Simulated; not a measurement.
# MnSb2O6, PBE: a self-consistent calculation at fixed positions

Program: an electronic-structure code (development build), plane waves with its own PAW datasets. The cell matches entry 4342220 of the Crystallography Open Database, at 0.979 times its volume per atom.

## Input

Lengths are in Å, energies in eV and positions fractional. Keys for the starting density, mixing and convergence are left out.

```yaml
crystal:
  lattice:
    - [5.170527, 0.0, 0.0]
    - [-2.585259, 4.477805, 0.0]
    - [0.0, 0.0, 4.630553]
  atoms:
    - { symbol: Mn, position: [0.0, 0.0, 0.0] }
    - { symbol: Sb, position: [0.33333, 0.66667, 0.5] }
    - { symbol: Sb, position: [0.66667, 0.33333, 0.5] }
    - { symbol: O, position: [0.3565, 0.0, 0.2677] }
    - { symbol: O, position: [0.0, 0.3565, 0.2677] }
    - { symbol: O, position: [0.6435, 0.6435, 0.2677] }
    - { symbol: O, position: [0.0, 0.6435, 0.7323] }
    - { symbol: O, position: [0.6435, 0.0, 0.7323] }
    - { symbol: O, position: [0.3565, 0.3565, 0.7323] }
kpoints:
  mp_grid: { grid: [4, 4, 4], shift: [0.0, 0.0, 0.0] }
magnetization:
  spin_polarized: false
scf:
  occupations: { method: fermi_dirac }
  lower_state_search: "off"
hamiltonian:
  pseudopotentials: { kind: paw }
  xc: pbe
basis:
  ecutwfc: 420
```

## Result

- Free energy: -20266.6797 eV per cell, -2251.8533 eV per atom (its zero depends on the PAW datasets)
- Energy extrapolated to zero smearing: -20266.5513 eV per cell
- Valence electrons: 81
- k-points at the start of the run: 13
- Spin: not polarised

Electrons near each atom are the smooth valence density's integral over a sphere (radii in Å: Mn 1.40, Sb 1.40, O 0.95). The spheres may overlap, only waves up to 11 Å⁻¹ are summed, and the values aren't ionic charges.

| Atom | Electrons |
|---|---|
| Mn 1 | 14.04 |
| Sb 2 | 14.05 |
| Sb 3 | 14.05 |
| O 4 | 5.76 |
| O 5 | 5.76 |
| O 6 | 5.76 |
| O 7 | 5.76 |
| O 8 | 5.76 |
| O 9 | 5.76 |

Long-wave Fourier components of the smooth valence density, as its integral over the cell times exp(-iG·r), in electrons:

| h k l | d, Å | Re | Im |
|---|---|---|---|
| 0 0 1 | 4.631 | -13.7 | 0.00 |
| 0 1 0 | 4.478 | -1.36 | 0.00 |
| 1 0 0 | 4.478 | -1.36 | 0.00 |
| 1 -1 0 | 4.478 | -1.36 | 0.00 |
| 0 1 1 | 3.219 | 20.1 | 0.00 |
| 0 1 -1 | 3.219 | 20.1 | 0.00 |
| 1 0 1 | 3.219 | 20.1 | 0.00 |
| 1 0 -1 | 3.219 | 20.1 | 0.00 |
| 1 -1 1 | 3.219 | 20.1 | 0.00 |
| 1 -1 -1 | 3.219 | 20.1 | 0.00 |
| 1 -2 0 | 2.585 | 12.9 | 0.00 |
| 1 1 0 | 2.585 | 12.9 | 0.00 |
| 2 -1 0 | 2.585 | 12.9 | 0.00 |
| 0 0 2 | 2.315 | 1.75 | 0.00 |

This state isn't known to be the ground state.
